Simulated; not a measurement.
# S4CdAl2In, r2SCAN: a self-consistent calculation at fixed positions

Program: an electronic-structure code (development build), plane waves with its own PAW datasets. The cell is a crystal's, with a point defect. It was generated, and needn't be a real material.

## Input

Lengths are in Å, energies in eV and positions fractional. Keys for the starting density, mixing and convergence are left out.

```yaml
crystal:
  lattice:
    - [0.075645, 5.816241, 0.033008]
    - [5.751408, 0.075645, 0.021436]
    - [2.893647, 2.915331, -5.271523]
  atoms:
    - { symbol: S, position: [0.34049, 0.387796, 0.729863] }
    - { symbol: S, position: [0.665204, 0.135572, 0.269758] }
    - { symbol: S, position: [0.874384, 0.871136, 0.736565] }
    - { symbol: S, position: [0.111641, 0.618225, 0.265783] }
    - { symbol: Cd, position: [0.56178, 0.531316, 0.967341] }
    - { symbol: Al, position: [0.727299, 0.329802, 0.513986] }
    - { symbol: Al, position: [0.004897, 0.009717, 0.994508] }
    - { symbol: In, position: [0.922754, 0.480974, 0.061913] }
kpoints:
  mp_grid: { grid: [4, 4, 4], shift: [0.0, 0.5, 0.5] }
magnetization:
  spin_polarized: false
scf:
  occupations: { method: gaussian, width: 0.2109 }
  lower_state_search: "off"
hamiltonian:
  pseudopotentials: { kind: paw }
  xc: r2scan
basis:
  ecutwfc: 500
```

## Result

- Free energy: -18580.7245 eV per cell, -2322.5906 eV per atom (its zero depends on the PAW datasets)
- Energy extrapolated to zero smearing: -18580.6809 eV per cell
- Valence electrons: 63
- k-points at the start of the run: 32
- Spin: not polarised

Electrons near each atom are the smooth valence density's integral over a sphere (radii in Å: S 1.32, Cd 1.40, Al 1.40, In 1.40). The spheres may overlap, only waves up to 11 Å⁻¹ are summed, and the values aren't ionic charges.

| Atom | Electrons |
|---|---|
| S 1 | 5.45 |
| S 2 | 5.79 |
| S 3 | 5.56 |
| S 4 | 5.45 |
| Cd 5 | 19.11 |
| Al 6 | 2.46 |
| Al 7 | 2.09 |
| In 8 | 12.37 |

Long-wave Fourier components of the smooth valence density, as its integral over the cell times exp(-iG·r), in electrons:

| h k l | d, Å | Re | Im |
|---|---|---|---|
| 0 0 1 | 5.298 | 24.5 | -0.24 |
| 1 0 0 | 5.122 | -3.33 | 13.3 |
| 1 0 1 | 5.073 | -3.21 | 2.25 |
| 0 1 0 | 5.069 | -26.9 | 0.65 |
| 0 1 1 | 5.038 | -25.0 | 4.17 |
| 1 1 1 | 4.143 | 5.19 | -10.5 |
| 1 -1 0 | 4.036 | 6.86 | -5.42 |
| 1 1 0 | 3.285 | 6.43 | -0.81 |
| 1 1 2 | 3.243 | 7.05 | -12.6 |
| 1 -1 -1 | 3.215 | 8.62 | -22.2 |
| 1 -1 1 | 3.206 | 6.76 | 12.1 |
| 1 0 -1 | 3.034 | -6.85 | 13.3 |
| 0 1 -1 | 3.019 | -17.9 | 1.97 |
| 1 0 2 | 3.004 | -7.39 | -2.25 |

This state isn't known to be the ground state.
